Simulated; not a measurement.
# Li4Ca2, RPBE: a self-consistent calculation at fixed positions

Program: an electronic-structure code (development build), plane waves with its own PAW datasets. The cell is a slab in vacuum. It was generated, and needn't be a real material.

## Input

Lengths are in Å, energies in eV and positions fractional. Keys for the starting density, mixing and convergence are left out.

```yaml
crystal:
  lattice:
    - [6.341534, 0.0, 0.0]
    - [3.043846, 5.355202, 0.0]
    - [0.0, 0.0, 20.26198949]
  atoms:
    - { symbol: Li, position: [0.670586, 0.692675, 0.41950471] }
    - { symbol: Li, position: [0.682591, 0.180077, 0.42187708] }
    - { symbol: Li, position: [0.171131, 0.703384, 0.42146631] }
    - { symbol: Li, position: [0.846552, 0.859401, 0.55208236] }
    - { symbol: Ca, position: [0.169847, 0.188411, 0.52076867] }
    - { symbol: Ca, position: [0.489432, 0.528503, 0.58049529] }
kpoints:
  mp_grid: { grid: [3, 4, 1], shift: [0.5, 0.0, 0.0] }
magnetization:
  spin_polarized: false
scf:
  occupations: { method: fermi_dirac }
  lower_state_search: "off"
hamiltonian:
  pseudopotentials: { kind: paw }
  xc: rpbe
efield:
  axis: 3
  dipole_correction: true
basis:
  ecutwfc: 420
```

## Result

- Free energy: -4462.3586 eV per cell, -743.7264 eV per atom (its zero depends on the PAW datasets)
- Energy extrapolated to zero smearing: -4462.2894 eV per cell
- Valence electrons: 32
- k-points at the start of the run: 7
- Spin: not polarised

Electrons near each atom are the smooth valence density's integral over a sphere (radii in Å: Li 1.40, Ca 1.40). The spheres may overlap, only waves up to 11 Å⁻¹ are summed, and the values aren't ionic charges.

| Atom | Electrons |
|---|---|
| Li 1 | 2.38 |
| Li 2 | 2.39 |
| Li 3 | 2.39 |
| Li 4 | 2.41 |
| Ca 5 | 8.28 |
| Ca 6 | 8.28 |

Long-wave Fourier components of the smooth valence density, as its integral over the cell times exp(-iG·r), in electrons:

| h k l | d, Å | Re | Im |
|---|---|---|---|
| 0 0 1 | 20.262 | -28.9 | 2.75 |
| 0 0 2 | 10.131 | 20.8 | -4.92 |
| 0 0 3 | 6.754 | -10.7 | 6.17 |
| 1 0 0 | 5.513 | -3.58 | -3.27 |
| 1 1 0 | 5.400 | 3.80 | -2.92 |
| 0 1 0 | 5.355 | -3.62 | -1.62 |
| 1 0 1 | 5.320 | 4.10 | 1.18 |
| 1 0 -1 | 5.320 | 1.10 | 5.72 |
| 1 1 1 | 5.218 | -1.56 | 5.04 |
| 1 1 -1 | 5.218 | -3.93 | 0.98 |
| 0 1 1 | 5.177 | 3.48 | -0.41 |
| 0 1 -1 | 5.177 | 1.94 | 4.52 |
| 0 0 4 | 5.066 | 1.39 | -6.49 |
| 1 0 2 | 4.843 | -2.69 | -0.22 |

This state isn't known to be the ground state.
